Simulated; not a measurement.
# O6KClAs4, PBE: a self-consistent calculation at fixed positions

Program: an electronic-structure code (development build), plane waves with its own PAW datasets. The cell matches entry 1538999 of the Crystallography Open Database, at 1.000 times its volume per atom.

## Input

Lengths are in Å, energies in eV and positions fractional. Keys for the starting density, mixing and convergence are left out.

```yaml
crystal:
  lattice:
    - [5.251343, 0.0, 0.0]
    - [-2.625672, 4.547801, 0.0]
    - [0.0, 0.0, 8.87889]
  atoms:
    - { symbol: O, position: [0.5, 0.0, 0.3136] }
    - { symbol: O, position: [0.5, 0.5, 0.3136] }
    - { symbol: O, position: [0.0, 0.5, 0.3136] }
    - { symbol: O, position: [0.0, 0.5, 0.6864] }
    - { symbol: O, position: [0.5, 0.5, 0.6864] }
    - { symbol: O, position: [0.5, 0.0, 0.6864] }
    - { symbol: K, position: [0.0, 0.0, 0.5] }
    - { symbol: Cl, position: [0.0, 0.0, 0.0] }
    - { symbol: As, position: [0.3333, 0.6667, 0.20533] }
    - { symbol: As, position: [0.6666, 0.3333, 0.20533] }
    - { symbol: As, position: [0.3333, 0.6667, 0.79467] }
    - { symbol: As, position: [0.6667, 0.3334, 0.79467] }
kpoints:
  mp_grid: { grid: [4, 4, 2], shift: [0.0, 0.0, 0.5] }
magnetization:
  spin_polarized: false
scf:
  occupations: { method: fermi_dirac }
  lower_state_search: "off"
hamiltonian:
  pseudopotentials: { kind: paw }
  xc: pbe
basis:
  ecutwfc: 420
```

## Result

- Free energy: -25447.4171 eV per cell, -2120.6181 eV per atom (its zero depends on the PAW datasets)
- Energy extrapolated to zero smearing: -25447.4171 eV per cell
- Valence electrons: 112
- k-points at the start of the run: 10
- Spin: not polarised

Electrons near each atom are the smooth valence density's integral over a sphere (radii in Å: O 0.95, K 1.40, Cl 1.28, As 1.40). The spheres may overlap, only waves up to 11 Å⁻¹ are summed, and the values aren't ionic charges.

| Atom | Electrons |
|---|---|
| O 1 | 5.80 |
| O 2 | 5.80 |
| O 3 | 5.80 |
| O 4 | 5.80 |
| O 5 | 5.80 |
| O 6 | 5.80 |
| K 7 | 7.78 |
| Cl 8 | 6.15 |
| As 9 | 15.11 |
| As 10 | 15.11 |
| As 11 | 15.11 |
| As 12 | 15.11 |

Long-wave Fourier components of the smooth valence density, as its integral over the cell times exp(-iG·r), in electrons:

| h k l | d, Å | Re | Im |
|---|---|---|---|
| 0 0 1 | 8.879 | 0.37 | 0.00 |
| 0 1 0 | 4.548 | -22.9 | 0.00 |
| 1 0 0 | 4.548 | -22.9 | 0.00 |
| 1 -1 0 | 4.548 | -22.9 | -0.01 |
| 0 0 2 | 4.439 | -50.3 | 0.00 |
| 0 1 1 | 4.048 | -3.90 | 0.00 |
| 0 1 -1 | 4.048 | -3.89 | 0.01 |
| 1 0 1 | 4.048 | -3.90 | 0.00 |
| 1 0 -1 | 4.048 | -3.89 | -0.01 |
| 1 -1 1 | 4.048 | -3.90 | 0.00 |
| 1 -1 -1 | 4.048 | -3.90 | 0.00 |
| 1 0 2 | 3.177 | 32.7 | 0.01 |
| 1 0 -2 | 3.177 | 32.7 | 0.00 |
| 0 1 2 | 3.177 | 32.7 | -0.01 |

This state isn't known to be the ground state.
